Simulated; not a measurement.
# Cu2Te6, r2SCAN: a self-consistent calculation at fixed positions

Program: an electronic-structure code (development build), plane waves with its own PAW datasets. The cell is a known structure type with other elements put in, then strained and with its atoms displaced. It was generated, and needn't be a real material.

## Input

Lengths are in Å, energies in eV and positions fractional. Keys for the starting density, mixing and convergence are left out.

```yaml
crystal:
  lattice:
    - [0.000411, 6.148635, 0.002154]
    - [6.146392, 0.000411, -0.002025]
    - [3.075413, 3.072383, -6.096821]
  atoms:
    - { symbol: Cu, position: [0.973882, 0.978858, 0.018225] }
    - { symbol: Cu, position: [0.715568, 0.195611, 0.542405] }
    - { symbol: Te, position: [0.383355, 0.35261, 0.753863] }
    - { symbol: Te, position: [0.564702, 0.148834, 0.249425] }
    - { symbol: Te, position: [0.883304, 0.827073, 0.781751] }
    - { symbol: Te, position: [0.150238, 0.630128, 0.24375] }
    - { symbol: Te, position: [0.505814, 0.511615, 0.953122] }
    - { symbol: Te, position: [0.283753, 0.768795, 0.49021] }
kpoints:
  mp_grid: { grid: [4, 4, 3], shift: [0.0, 0.0, 0.0] }
magnetization:
  spin_polarized: false
scf:
  occupations: { method: gaussian, width: 0.0113 }
  lower_state_search: "off"
hamiltonian:
  pseudopotentials: { kind: paw }
  xc: r2scan
basis:
  ecutwfc: 500
```

## Result

- Free energy: -55222.9814 eV per cell, -6902.8727 eV per atom (its zero depends on the PAW datasets)
- Energy extrapolated to zero smearing: -55222.9813 eV per cell
- Valence electrons: 134
- k-points at the start of the run: 26
- Spin: not polarised

Electrons near each atom are the smooth valence density's integral over a sphere (radii in Å: Cu 1.40, Te 1.40). The spheres may overlap, only waves up to 11 Å⁻¹ are summed, and the values aren't ionic charges.

| Atom | Electrons |
|---|---|
| Cu 1 | 18.32 |
| Cu 2 | 18.28 |
| Te 3 | 14.39 |
| Te 4 | 14.41 |
| Te 5 | 14.34 |
| Te 6 | 14.21 |
| Te 7 | 14.54 |
| Te 8 | 14.43 |

Long-wave Fourier components of the smooth valence density, as its integral over the cell times exp(-iG·r), in electrons:

| h k l | d, Å | Re | Im |
|---|---|---|---|
| 0 0 1 | 6.097 | 3.58 | 5.48 |
| 1 0 0 | 5.492 | -6.97 | 1.80 |
| 0 1 1 | 5.490 | 1.29 | 3.32 |
| 1 0 1 | 5.489 | 2.31 | -1.48 |
| 0 1 0 | 5.487 | 8.44 | 0.22 |
| 1 1 1 | 4.347 | 0.25 | 3.26 |
| 1 -1 0 | 4.347 | 0.86 | -6.88 |
| 1 -1 -1 | 3.541 | 51.7 | -40.7 |
| 1 1 0 | 3.540 | 44.7 | 50.0 |
| 1 1 2 | 3.540 | 51.0 | -38.1 |
| 1 -1 1 | 3.538 | 53.9 | 35.2 |
| 1 0 -1 | 3.392 | 20.7 | 1.47 |
| 0 1 2 | 3.391 | 3.46 | -8.68 |
| 1 0 2 | 3.390 | 11.5 | 4.95 |

This state isn't known to be the ground state.
